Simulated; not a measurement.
# Sr3Sb4Tb4, a composed functional: a self-consistent calculation at fixed positions

Program: an electronic-structure code (development build), plane waves with its own PAW datasets. The cell is a known structure type with other elements put in, at an estimated volume. It was generated, and needn't be a real material.

## Input

Lengths are in Å, energies in eV and positions fractional. Keys for the starting density, mixing and convergence are left out.

```yaml
crystal:
  lattice:
    - [0.0, 5.337711, 0.0]
    - [0.0, 0.0, 8.20345]
    - [8.662843, 2.668856, -4.101725]
  atoms:
    - { symbol: Sr, position: [0.5, 0.0, 0.0] }
    - { symbol: Sb, position: [0.0, 0.312, 0.0] }
    - { symbol: Sb, position: [0.0, 0.688, 0.0] }
    - { symbol: Sb, position: [0.288, 0.212, 0.424] }
    - { symbol: Sb, position: [0.712, 0.788, 0.576] }
    - { symbol: Sr, position: [0.369, 0.631, 0.262] }
    - { symbol: Sr, position: [0.631, 0.369, 0.738] }
    - { symbol: Tb, position: [0.82, 0.37, 0.36] }
    - { symbol: Tb, position: [0.18, 0.01, 0.64] }
    - { symbol: Tb, position: [0.82, 0.99, 0.36] }
    - { symbol: Tb, position: [0.18, 0.63, 0.64] }
kpoints:
  mp_grid: { grid: [4, 3, 2], shift: [0.5, 0.5, 0.0] }
magnetization:
  spin_polarized: false
scf:
  occupations: { method: cold, width: 0.0161 }
  lower_state_search: "off"
hamiltonian:
  pseudopotentials: { kind: paw }
  xc:
    exchange: { pbe: { weight: 1.0, kappa: 1.287, mu: 0.2725 } }
    correlation: pbe
basis:
  ecutwfc: 420
```

## Result

- Free energy: -76965.3578 eV per cell, -6996.8507 eV per atom (its zero depends on the PAW datasets)
- Energy extrapolated to zero smearing: -76965.3564 eV per cell
- Valence electrons: 166
- k-points at the start of the run: 12
- Spin: not polarised

Electrons near each atom are the smooth valence density's integral over a sphere (radii in Å: Sr 1.40, Sb 1.40, Tb 1.40). The spheres may overlap, only waves up to 11 Å⁻¹ are summed, and the values aren't ionic charges.

| Atom | Electrons |
|---|---|
| Sr 1 | 7.95 |
| Sb 2 | 13.08 |
| Sb 3 | 13.08 |
| Sb 4 | 13.25 |
| Sb 5 | 13.25 |
| Sr 6 | 8.01 |
| Sr 7 | 8.01 |
| Tb 8 | 16.94 |
| Tb 9 | 16.94 |
| Tb 10 | 16.94 |
| Tb 11 | 16.94 |

Long-wave Fourier components of the smooth valence density, as its integral over the cell times exp(-iG·r), in electrons:

| h k l | d, Å | Re | Im |
|---|---|---|---|
| 0 0 1 | 8.663 | -34.4 | 0.00 |
| 0 1 0 | 7.414 | 3.87 | 0.00 |
| 0 1 -1 | 7.414 | 3.87 | 0.00 |
| 1 0 0 | 5.101 | 28.3 | 0.00 |
| 1 0 1 | 5.101 | 28.3 | 0.00 |
| 0 1 1 | 4.722 | -28.7 | 0.00 |
| 0 1 -2 | 4.722 | -28.7 | 0.00 |
| 1 1 0 | 4.474 | -3.55 | 0.00 |
| 1 -1 1 | 4.474 | -3.56 | 0.00 |
| 0 0 2 | 4.331 | 19.0 | 0.00 |
| 0 2 -1 | 4.102 | -16.3 | 0.00 |
| 1 1 -1 | 3.975 | -9.00 | 0.00 |
| 1 -1 0 | 3.975 | -8.96 | 0.00 |
| 1 1 1 | 3.975 | -9.01 | 0.00 |

A later search on this cell and these settings reached a state 1.6 meV per atom lower, so the state above isn't the ground state.
